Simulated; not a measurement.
# Sb2Ag2Mg2, PBE: a self-consistent calculation at fixed positions

Program: an electronic-structure code (development build), plane waves with its own PAW datasets. The cell is strained, with displaced atoms. It was generated, and needn't be a real material.

## Input

Lengths are in Å, energies in eV and positions fractional. Keys for the starting density, mixing and convergence are left out.

```yaml
crystal:
  lattice:
    - [4.629706, -0.007355, 0.080396]
    - [-0.007355, 4.465656, 0.049661]
    - [0.125318, 0.07741, 6.977324]
  atoms:
    - { symbol: Sb, position: [0.268207, 0.265565, 0.733698] }
    - { symbol: Sb, position: [0.772605, 0.771767, 0.24496] }
    - { symbol: Ag, position: [0.785026, 0.268952, 0.999357] }
    - { symbol: Ag, position: [0.283636, 0.769531, 0.037349] }
    - { symbol: Mg, position: [0.271898, 0.237071, 0.3482] }
    - { symbol: Mg, position: [0.781603, 0.744863, 0.669224] }
kpoints:
  mp_grid: { grid: [4, 4, 3], shift: [0.0, 0.0, 0.0] }
magnetization:
  spin_polarized: false
scf:
  occupations: { method: fermi_dirac, width: 0.0713 }
  lower_state_search: "off"
hamiltonian:
  pseudopotentials: { kind: paw }
  xc: pbe
basis:
  ecutwfc: 420
```

## Result

- Free energy: -31998.3866 eV per cell, -5333.0644 eV per atom (its zero depends on the PAW datasets)
- Energy extrapolated to zero smearing: -31998.3788 eV per cell
- Valence electrons: 88
- k-points at the start of the run: 26
- Spin: not polarised

Electrons near each atom are the smooth valence density's integral over a sphere (radii in Å: Sb 1.40, Ag 1.40, Mg 1.40). The spheres may overlap, only waves up to 11 Å⁻¹ are summed, and the values aren't ionic charges.

| Atom | Electrons |
|---|---|
| Sb 1 | 13.16 |
| Sb 2 | 13.21 |
| Ag 3 | 18.05 |
| Ag 4 | 18.07 |
| Mg 5 | 8.77 |
| Mg 6 | 8.69 |

Long-wave Fourier components of the smooth valence density, as the integral over the cell of the density times exp(-iG·r), in electrons:

| h k l | d, Å | Re | Im |
|---|---|---|---|
| 0 0 1 | 6.973 | 23.8 | -3.51 |
| 1 0 0 | 4.628 | 0.95 | -0.17 |
| 0 1 0 | 4.465 | 0.90 | -0.06 |
| 1 0 1 | 3.920 | 5.16 | 2.78 |
| 0 1 1 | 3.799 | 11.3 | -1.94 |
| 1 0 -1 | 3.794 | -4.42 | 2.29 |
| 0 1 -1 | 3.723 | -11.2 | 5.28 |
| 0 0 2 | 3.486 | 0.19 | -8.18 |
| 1 -1 0 | 3.219 | 6.53 | -0.95 |
| 1 1 0 | 3.207 | -7.56 | -2.60 |
| 1 1 1 | 2.959 | 30.3 | -12.2 |
| 1 -1 1 | 2.932 | -31.7 | 7.15 |
| 1 -1 -1 | 2.913 | -32.6 | 0.82 |
| 1 1 -1 | 2.870 | 31.7 | -5.80 |

This state isn't known to be the ground state.
